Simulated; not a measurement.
# S6P2Tl2, PBEsol: a self-consistent calculation at fixed positions

Program: an electronic-structure code (development build), plane waves with its own PAW datasets. The cell is strained, with displaced atoms. It was generated, and needn't be a real material.

## Input

Lengths are in Å, energies in eV and positions fractional. Keys for the starting density, mixing and convergence are left out.

```yaml
crystal:
  lattice:
    - [0.038936, 6.883419, -0.023025]
    - [3.872417, -3.43437, 4.453988]
    - [3.90166, 3.479181, -4.445463]
  atoms:
    - { symbol: S, position: [0.507843, 0.310997, 0.298527] }
    - { symbol: S, position: [0.490231, 0.695128, 0.691245] }
    - { symbol: P, position: [0.345066, 0.341167, 0.657567] }
    - { symbol: P, position: [0.656015, 0.662188, 0.333997] }
    - { symbol: Tl, position: [0.00868, 0.733374, 0.723841] }
    - { symbol: Tl, position: [0.004811, 0.257339, 0.253722] }
    - { symbol: S, position: [0.467002, 0.220624, 0.769608] }
    - { symbol: S, position: [0.985384, 0.235665, 0.780864] }
    - { symbol: S, position: [0.532724, 0.775744, 0.225283] }
    - { symbol: S, position: [0.014921, 0.779896, 0.219898] }
kpoints:
  mp_grid: { grid: [4, 3, 3], shift: [0.0, 0.5, 0.5] }
magnetization:
  spin_polarized: false
scf:
  occupations: { method: fermi_dirac }
  lower_state_search: "off"
hamiltonian:
  pseudopotentials: { kind: paw }
  xc: pbesol
basis:
  ecutwfc: 420
```

## Result

- Free energy: -29383.7242 eV per cell, -2938.3724 eV per atom (its zero depends on the PAW datasets)
- Energy extrapolated to zero smearing: -29383.7242 eV per cell
- Valence electrons: 72
- k-points at the start of the run: 19
- Spin: not polarised

Electrons near each atom are the smooth valence density's integral over a sphere (radii in Å: S 1.32, P 1.39, Tl 1.40). The spheres may overlap, only waves up to 11 Å⁻¹ are summed, and the values aren't ionic charges.

| Atom | Electrons |
|---|---|
| S 1 | 5.58 |
| S 2 | 5.57 |
| P 3 | 5.83 |
| P 4 | 5.98 |
| Tl 5 | 11.12 |
| Tl 6 | 11.13 |
| S 7 | 5.47 |
| S 8 | 5.44 |
| S 9 | 5.54 |
| S 10 | 5.46 |

Long-wave Fourier components of the smooth valence density, as the integral over the cell of the density times exp(-iG·r), in electrons:

| h k l | d, Å | Re | Im |
|---|---|---|---|
| 0 1 0 | 5.854 | -5.97 | 0.02 |
| 0 0 1 | 5.841 | -5.88 | -0.34 |
| 1 -1 1 | 5.457 | 8.34 | -1.03 |
| 1 0 0 | 5.421 | 7.89 | -0.93 |
| 1 0 1 | 5.183 | 10.2 | 0.25 |
| 1 -1 0 | 5.124 | 8.50 | 0.29 |
| 0 1 -1 | 4.438 | 8.60 | -0.70 |
| 0 1 1 | 3.887 | -2.68 | -1.85 |
| 2 -1 1 | 3.442 | 13.1 | -0.48 |
| 1 -1 2 | 3.377 | -2.46 | -0.10 |
| 1 -2 1 | 3.366 | -1.59 | -0.10 |
| 1 1 0 | 3.365 | -1.05 | -0.09 |
| 1 0 -1 | 3.344 | -1.99 | 0.20 |
| 1 0 2 | 3.178 | -11.7 | -1.01 |

This state isn't known to be the ground state.
